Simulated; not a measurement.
# CuZr2Gd3, a composed functional: a self-consistent calculation at fixed positions

Program: an electronic-structure code (development build), plane waves with its own PAW datasets. The cell is a known structure type with other elements put in, at an estimated volume. It was generated, and needn't be a real material.

## Input

Lengths are in Å, energies in eV and positions fractional. Keys for the starting density, mixing and convergence are left out.

```yaml
crystal:
  lattice:
    - [3.98454411, 0.0, 0.0]
    - [0.0, 3.98454411, 0.0]
    - [0.0, 0.0, 8.79453283]
  atoms:
    - { symbol: Cu, position: [0.0, 0.0, 0.0], spin: 1.0 }
    - { symbol: Zr, position: [0.0, 0.5, 0.7365] }
    - { symbol: Zr, position: [0.5, 0.0, 0.2635] }
    - { symbol: Gd, position: [0.5, 0.5, 0.0], spin: -7.0 }
    - { symbol: Gd, position: [0.0, 0.5, 0.3835], spin: 7.0 }
    - { symbol: Gd, position: [0.5, 0.0, 0.6165], spin: -7.0 }
kpoints:
  mp_grid: { grid: [3, 3, 1], shift: [0, 0, 0] }
magnetization:
  spin_polarized: true
scf:
  occupations: { method: fermi_dirac }
hamiltonian:
  pseudopotentials: { kind: paw }
  xc:
    exchange: pbe
    correlation: pbe
    exx: { coeff: 0.3, omega: 0.145 }
basis:
  ecutwfc: 420
```

## Result

The hybrid ran on the mesh above. Its free energy and density were then corrected to a 5×5×2 mesh, by adding the change that a PBE run showed between the two meshes.

- Free energy: -43000.6365 eV per cell, -7166.7727 eV per atom (its zero depends on the PAW datasets)
- Valence electrons: 97
- k-points at the start of the run: 4
- Spin: collinear
- Total spin moment of the cell: about -25.9 μB

Electrons near each atom are the smooth valence density's integral over a sphere (radii in Å: Cu 1.40, Zr 1.40, Gd 1.40). The spheres may overlap, only waves up to 11 Å⁻¹ are summed, and the values aren't ionic charges. The spin moments are the program's own, from other spheres that don't overlap.

| Atom | Electrons | Spin moment, μB |
|---|---|---|
| Cu 1 | 18.58 | -0.07 |
| Zr 2 | 10.18 | -1.17 |
| Zr 3 | 10.18 | -1.17 |
| Gd 4 | 15.81 | -7.26 |
| Gd 5 | 15.91 | -7.58 |
| Gd 6 | 15.91 | -7.58 |

Long-wave Fourier components of the smooth valence density, as its integral over the cell times exp(-iG·r), in electrons:

| h k l | d, Å | Re | Im |
|---|---|---|---|
| 0 0 1 | 8.794 | 8.37 | 0.00 |
| 0 0 2 | 4.397 | 16.5 | 0.00 |
| 0 1 0 | 3.985 | 3.52 | 0.00 |
| 1 0 0 | 3.985 | 3.53 | 0.00 |
| 0 1 1 | 3.629 | 3.79 | 1.79 |
| 0 1 -1 | 3.629 | 3.79 | -1.79 |
| 1 0 1 | 3.629 | 3.79 | -1.79 |
| 1 0 -1 | 3.629 | 3.79 | 1.79 |
| 0 1 2 | 2.953 | 4.32 | -18.3 |
| 0 1 -2 | 2.953 | 4.32 | 18.3 |
| 1 0 2 | 2.953 | 4.32 | 18.3 |
| 1 0 -2 | 2.953 | 4.32 | -18.3 |
| 0 0 3 | 2.932 | 39.2 | 0.00 |
| 1 1 0 | 2.817 | -6.45 | 0.00 |

This state isn't known to be the ground state.
